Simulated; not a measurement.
# Sr2Ni2O4, PBE: a self-consistent calculation at fixed positions

Program: an electronic-structure code (development build), plane waves with its own PAW datasets. The cell matches entry 2002309 of the Crystallography Open Database, at 0.981 times its volume per atom.

## Input

Lengths are in Å, energies in eV and positions fractional. Keys for the starting density, mixing and convergence are left out.

```yaml
crystal:
  lattice:
    - [3.558225, 0.0, 0.0]
    - [1.779113, -8.12897, 0.0]
    - [0.0, 0.0, -3.890101]
  atoms:
    - { symbol: Sr, position: [0.331, 0.338, 0.75] }
    - { symbol: Sr, position: [0.669, 0.662, 0.25] }
    - { symbol: Ni, position: [0.061, 0.878, 0.75] }
    - { symbol: Ni, position: [0.939, 0.122, 0.25] }
    - { symbol: O, position: [0.945, 0.11, 0.75] }
    - { symbol: O, position: [0.055, 0.89, 0.25] }
    - { symbol: O, position: [0.181, 0.638, 0.75] }
    - { symbol: O, position: [0.819, 0.362, 0.25] }
kpoints:
  mp_grid: { grid: [5, 3, 5], shift: [0.5, 0.0, 0.0] }
magnetization:
  spin_polarized: true
  magnetic_field: 30.63
scf:
  occupations: { method: fermi_dirac }
hamiltonian:
  pseudopotentials: { kind: paw }
  xc: pbe
basis:
  ecutwfc: 420
```

## Result

- Free energy: -21041.9551 eV per cell, -2630.2444 eV per atom (its zero depends on the PAW datasets)
- Energy extrapolated to zero smearing: -21041.8911 eV per cell
- Valence electrons: 80
- k-points at the start of the run: 24
- Spin: collinear
- Total spin moment of the cell: about 0.7 μB

Electrons near each atom are the smooth valence density's integral over a sphere (radii in Å: Sr 1.40, Ni 1.38, O 0.95). The spheres may overlap, only waves up to 11 Å⁻¹ are summed, and the values aren't ionic charges. The spin moments are the program's own, from other spheres that don't overlap.

| Atom | Electrons | Spin moment, μB |
|---|---|---|
| Sr 1 | 8.14 | 0.00 |
| Sr 2 | 8.14 | 0.00 |
| Ni 3 | 18.12 | 0.27 |
| Ni 4 | 18.12 | 0.27 |
| O 5 | 5.66 | 0.05 |
| O 6 | 5.66 | 0.05 |
| O 7 | 5.64 | 0.00 |
| O 8 | 5.64 | 0.00 |

Long-wave Fourier components of the smooth valence density, as its integral over the cell times exp(-iG·r), in electrons:

| h k l | d, Å | Re | Im |
|---|---|---|---|
| 0 1 0 | 8.129 | 16.9 | 0.00 |
| 0 2 0 | 4.064 | -4.28 | 0.00 |
| 0 1 1 | 3.509 | -12.0 | 0.00 |
| 0 1 -1 | 3.509 | 12.0 | 0.00 |
| 1 0 0 | 3.476 | 34.5 | 0.00 |
| 1 1 0 | 3.476 | 34.5 | 0.00 |
| 1 2 0 | 2.974 | 16.0 | 0.00 |
| 1 -1 0 | 2.974 | 16.0 | 0.00 |
| 0 2 1 | 2.810 | -16.9 | 0.00 |
| 0 2 -1 | 2.810 | 16.9 | 0.00 |
| 0 3 0 | 2.710 | -5.74 | 0.00 |
| 1 0 1 | 2.592 | 20.7 | 0.00 |
| 1 0 -1 | 2.592 | -20.7 | 0.00 |
| 1 1 1 | 2.592 | -20.7 | 0.00 |

This state isn't known to be the ground state.
